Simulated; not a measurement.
# Fe2Ni2, PBE: a self-consistent calculation at fixed positions

Program: an electronic-structure code (development build), plane waves with its own PAW datasets. The cell is a known structure type with other elements put in, at an estimated volume. It was generated, and needn't be a real material.

## Input

Lengths are in Å, energies in eV and positions fractional. Keys for the starting density, mixing and convergence are left out.

```yaml
crystal:
  lattice:
    - [3.57744597, 0.0, 0.0]
    - [0.0, 3.57744597, 0.0]
    - [0.0, 0.0, 3.57744597]
  atoms:
    - { symbol: Fe, position: [0.0, 0.0, 0.0], spin: 3.84, spin_axis: [0.85196, 0.28131, -0.44162] }
    - { symbol: Ni, position: [0.0, 0.5, 0.5], spin: 1.92, spin_axis: [-0.38674, 0.8885, 0.24697] }
    - { symbol: Fe, position: [0.5, 0.0, 0.5], spin: 3.84, spin_axis: [-0.70607, -0.61647, 0.34846] }
    - { symbol: Ni, position: [0.5, 0.5, 0.0], spin: 1.92, spin_axis: [0.65309, -0.65595, -0.37842] }
kpoints:
  mp_grid: { grid: [5, 5, 5], shift: [0.0, 0.0, 0.0] }
magnetization:
  noncollinear: true
  spin_orbit: false
scf:
  occupations: { method: fermi_dirac }
hamiltonian:
  pseudopotentials: { kind: paw }
  xc: pbe
basis:
  ecutwfc: 420
```

## Result

The moments were held by a constraint that the input above leaves out: spin_locking {"lock_directions": true}.

- Free energy: -20640.0579 eV per cell, -5160.0145 eV per atom (its zero depends on the PAW datasets)
- Energy extrapolated to zero smearing: -20639.9238 eV per cell
- Valence electrons: 68
- k-points at the start of the run: 27
- Spin: spinor wavefunctions
- Total spin moment of the cell: about (0.4, -0.8, -0.2) μB

Electrons near each atom are the smooth valence density's integral over a sphere (radii in Å: Fe 1.40, Ni 1.38). The spheres may overlap, only waves up to 11 Å⁻¹ are summed, and the values aren't ionic charges. The spin moments are the program's own, under a smooth weight round each atom that overlaps its neighbours', so an atom can show some of a neighbour's spin and they needn't add up to the total.

| Atom | Electrons | Spin moment (x, y, z), μB |
|---|---|---|
| Fe 1 | 15.87 | 1.86, 0.61, -0.96 |
| Ni 2 | 17.94 | 0.00, -0.01, 0.00 |
| Fe 3 | 15.87 | -1.54, -1.34, 0.76 |
| Ni 4 | 17.94 | 0.08, -0.08, -0.04 |

Long-wave Fourier components of the smooth valence density, as its integral over the cell times exp(-iG·r), in electrons:

| h k l | d, Å | Re | Im |
|---|---|---|---|
| 0 1 0 | 3.577 | -4.39 | 0.00 |
| 1 0 1 | 2.530 | -4.37 | 0.00 |
| 1 0 -1 | 2.530 | -4.37 | 0.00 |
| 1 1 1 | 2.065 | 38.6 | 0.00 |
| 1 1 -1 | 2.065 | 38.6 | 0.00 |
| 1 -1 1 | 2.065 | 38.6 | 0.00 |
| 1 -1 -1 | 2.065 | 38.6 | 0.00 |
| 0 0 2 | 1.789 | 33.7 | 0.00 |
| 0 2 0 | 1.789 | 33.7 | 0.00 |
| 2 0 0 | 1.789 | 33.7 | 0.00 |
| 0 1 2 | 1.600 | -3.85 | 0.00 |
| 0 1 -2 | 1.600 | -3.85 | 0.00 |
| 2 1 0 | 1.600 | -3.85 | 0.00 |
| 2 -1 0 | 1.600 | -3.85 | 0.00 |
